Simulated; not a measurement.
# Re4Rh2, PBE0: a self-consistent calculation at fixed positions

Program: an electronic-structure code (development build), plane waves with its own PAW datasets. The cell is a known structure type with other elements put in, at an estimated volume. It was generated, and needn't be a real material.

## Input

Lengths are in Å, energies in eV and positions fractional. Keys for the starting density, mixing and convergence are left out.

```yaml
crystal:
  lattice:
    - [0.0, 3.4112983, 0.0]
    - [5.11293494, -1.70564915, 0.0]
    - [0.99036018, 0.0, -4.43789938]
  atoms:
    - { symbol: Re, position: [0.156, 0.312, 0.679] }
    - { symbol: Re, position: [0.844, 0.688, 0.321] }
    - { symbol: Re, position: [0.576, 0.152, 0.204] }
    - { symbol: Re, position: [0.424, 0.848, 0.796] }
    - { symbol: Rh, position: [0.226, 0.452, 0.18] }
    - { symbol: Rh, position: [0.774, 0.548, 0.82] }
kpoints:
  mp_grid: { grid: [4, 2, 3], shift: [0, 0, 0] }
magnetization:
  spin_polarized: false
scf:
  occupations: { method: fermi_dirac }
hamiltonian:
  pseudopotentials: { kind: paw }
  xc: pbe0
basis:
  ecutwfc: 420
```

## Result

The hybrid ran on the mesh above. Its free energy and density were then corrected to a 6×4×4 mesh, by adding the change that a PBE run showed between the two meshes.

- Free energy: -56260.5861 eV per cell, -9376.7644 eV per atom (its zero depends on the PAW datasets)
- Valence electrons: 94
- k-points at the start of the run: 14
- Spin: not polarised

Electrons near each atom are the smooth valence density's integral over a sphere (radii in Å: Re 1.40, Rh 1.40). The spheres may overlap, only waves up to 11 Å⁻¹ are summed, and the values aren't ionic charges.

| Atom | Electrons |
|---|---|
| Re 1 | 14.58 |
| Re 2 | 14.58 |
| Re 3 | 14.33 |
| Re 4 | 14.33 |
| Rh 5 | 18.66 |
| Rh 6 | 18.66 |

Long-wave Fourier components of the smooth valence density, as its integral over the cell times exp(-iG·r), in electrons:

| h k l | d, Å | Re | Im |
|---|---|---|---|
| 0 1 0 | 4.990 | -22.3 | 0.00 |
| 0 0 1 | 4.438 | 8.28 | 0.00 |
| 0 1 1 | 3.746 | -9.14 | 0.00 |
| 1 0 0 | 3.228 | -2.49 | 0.00 |
| 1 -1 0 | 3.228 | -2.49 | 0.00 |
| 0 1 -1 | 3.007 | 1.64 | 0.00 |
| 1 0 1 | 2.703 | -6.07 | 0.00 |
| 1 -1 -1 | 2.703 | -6.07 | 0.00 |
| 1 0 -1 | 2.527 | -5.00 | 0.00 |
| 1 -1 1 | 2.527 | -4.99 | 0.00 |
| 0 2 0 | 2.495 | 1.13 | 0.00 |
| 0 2 1 | 2.411 | -1.74 | 0.00 |
| 1 1 0 | 2.382 | -21.0 | 0.00 |
| 1 -2 0 | 2.382 | -21.0 | 0.00 |

This state isn't known to be the ground state.
